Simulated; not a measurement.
# Eu4H4, r2SCAN: a self-consistent calculation at fixed positions

Program: an electronic-structure code (development build), plane waves with its own PAW datasets. The cell is a known structure type with other elements put in, at an estimated volume. It was generated, and needn't be a real material.

## Input

Lengths are in Å, energies in eV and positions fractional. Keys for the starting density, mixing and convergence are left out.

```yaml
crystal:
  lattice:
    - [7.36723, 0.0, 0.0]
    - [0.0, 4.366988, 0.0]
    - [0.0, 0.0, 5.736485]
  atoms:
    - { symbol: Eu, position: [0.179, 0.25, 0.135] }
    - { symbol: Eu, position: [0.321, 0.75, 0.635] }
    - { symbol: Eu, position: [0.679, 0.25, 0.365] }
    - { symbol: Eu, position: [0.821, 0.75, 0.865] }
    - { symbol: H, position: [0.056, 0.25, 0.62] }
    - { symbol: H, position: [0.444, 0.75, 0.12] }
    - { symbol: H, position: [0.556, 0.25, 0.88] }
    - { symbol: H, position: [0.944, 0.75, 0.38] }
kpoints:
  mp_grid: { grid: [3, 4, 3], shift: [0.0, 0.0, 0.0] }
magnetization:
  spin_polarized: false
scf:
  occupations: { method: fermi_dirac }
  lower_state_search: standard
hamiltonian:
  pseudopotentials: { kind: paw }
  xc: r2scan
basis:
  ecutwfc: 500
```

## Result

- Free energy: -35154.2699 eV per cell, -4394.2837 eV per atom (its zero depends on the PAW datasets)
- Energy extrapolated to zero smearing: -35153.9651 eV per cell
- Valence electrons: 72
- k-points at the start of the run: 19 (the crystal's symmetry wasn't imposed)
- Spin: not polarised

Electrons near each atom are the smooth valence density's integral over a sphere (radii in Å: Eu 1.40, H 0.66). The spheres may overlap, only waves up to 11 Å⁻¹ are summed, and the values aren't ionic charges.

| Atom | Electrons |
|---|---|
| Eu 1 | 14.67 |
| Eu 2 | 14.67 |
| Eu 3 | 14.67 |
| Eu 4 | 14.67 |
| H 5 | 0.55 |
| H 6 | 0.55 |
| H 7 | 0.55 |
| H 8 | 0.55 |

Long-wave Fourier components of the smooth valence density, as its integral over the cell times exp(-iG·r), in electrons:

| h k l | d, Å | Re | Im |
|---|---|---|---|
| 1 0 1 | 4.526 | 12.2 | 0.00 |
| 1 0 -1 | 4.526 | 12.2 | 0.00 |
| 2 0 0 | 3.684 | -25.6 | 0.00 |
| 0 1 1 | 3.475 | -30.3 | 0.00 |
| 0 1 -1 | 3.475 | 30.3 | 0.00 |
| 1 1 1 | 3.143 | -22.8 | 0.00 |
| 1 1 -1 | 3.143 | -22.9 | 0.00 |
| 1 -1 1 | 3.143 | 22.9 | 0.00 |
| 1 -1 -1 | 3.143 | 22.8 | 0.00 |
| 2 0 1 | 3.100 | -21.6 | 0.00 |
| 2 0 -1 | 3.100 | 21.6 | 0.00 |
| 0 0 2 | 2.868 | -4.25 | 0.00 |
| 2 1 0 | 2.816 | -29.9 | 0.00 |
| 2 -1 0 | 2.816 | 29.9 | 0.00 |

This state isn't known to be the ground state.
